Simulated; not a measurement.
# Ba5Cd2Sb4O2, RPBE: a self-consistent calculation at fixed positions

Program: an electronic-structure code (development build), plane waves with its own PAW datasets. The cell is strained, with displaced atoms. It was generated, and needn't be a real material.

## Input

Lengths are in Å, energies in eV and positions fractional. Keys for the starting density, mixing and convergence are left out.

```yaml
crystal:
  lattice:
    - [-0.13884, 4.985993, -0.054173]
    - [8.917028, -2.735957, 0.123361]
    - [-0.524185, 2.601833, -9.200934]
  atoms:
    - { symbol: Ba, position: [0.040783, 0.353083, 0.29287] }
    - { symbol: Ba, position: [0.968142, 0.645044, 0.697969] }
    - { symbol: Ba, position: [0.286346, 0.936145, 0.342308] }
    - { symbol: Ba, position: [0.677961, 0.048781, 0.651563] }
    - { symbol: Ba, position: [0.981495, 0.988786, 0.000228] }
    - { symbol: Cd, position: [0.275593, 0.401216, 0.876121] }
    - { symbol: Cd, position: [0.746948, 0.591456, 0.120829] }
    - { symbol: Sb, position: [0.373129, 0.72427, 0.974044] }
    - { symbol: Sb, position: [0.643828, 0.277344, 0.999152] }
    - { symbol: Sb, position: [0.400321, 0.358227, 0.567908] }
    - { symbol: Sb, position: [0.604211, 0.656955, 0.437338] }
    - { symbol: O, position: [0.121494, 0.94642, 0.690968] }
    - { symbol: O, position: [0.877839, 0.062263, 0.312553] }
kpoints:
  mp_grid: { grid: [4, 2, 2], shift: [0.5, 0.5, 0.5] }
magnetization:
  spin_polarized: false
scf:
  occupations: { method: cold, width: 0.2061 }
  lower_state_search: "off"
hamiltonian:
  pseudopotentials: { kind: paw }
  xc: rpbe
basis:
  ecutwfc: 420
```

## Result

- Free energy: -73444.3383 eV per cell, -5649.5645 eV per atom (its zero depends on the PAW datasets)
- Energy extrapolated to zero smearing: -73444.3383 eV per cell
- Valence electrons: 162
- k-points at the start of the run: 8
- Spin: not polarised

Electrons near each atom are the smooth valence density's integral over a sphere (radii in Å: Ba 1.40, Cd 1.40, Sb 1.40, O 0.95). The spheres may overlap, only waves up to 11 Å⁻¹ are summed, and the values aren't ionic charges.

| Atom | Electrons |
|---|---|
| Ba 1 | 7.39 |
| Ba 2 | 7.40 |
| Ba 3 | 7.36 |
| Ba 4 | 7.38 |
| Ba 5 | 7.39 |
| Cd 6 | 18.72 |
| Cd 7 | 18.68 |
| Sb 8 | 13.18 |
| Sb 9 | 13.16 |
| Sb 10 | 13.14 |
| Sb 11 | 13.14 |
| O 12 | 5.55 |
| O 13 | 5.54 |

Long-wave Fourier components of the smooth valence density, as its integral over the cell times exp(-iG·r), in electrons:

| h k l | d, Å | Re | Im |
|---|---|---|---|
| 0 0 1 | 9.167 | 18.8 | 2.78 |
| 0 1 0 | 8.822 | -27.2 | 1.09 |
| 0 1 -1 | 6.554 | -22.9 | -0.56 |
| 0 1 1 | 6.176 | -3.76 | -1.89 |
| 1 -1 1 | 4.742 | -14.6 | -0.62 |
| 1 -1 0 | 4.657 | 26.7 | -0.41 |
| 0 0 2 | 4.583 | 23.7 | 2.78 |
| 1 0 1 | 4.581 | 26.4 | -2.69 |
| 1 0 0 | 4.572 | -15.6 | 1.26 |
| 0 2 0 | 4.411 | 2.69 | 2.60 |
| 0 1 -2 | 4.170 | -18.9 | 0.33 |
| 0 2 -1 | 4.071 | 11.9 | 1.84 |
| 0 1 2 | 3.972 | -8.07 | 1.93 |
| 0 2 1 | 3.886 | -27.1 | 0.01 |

This state isn't known to be the ground state.
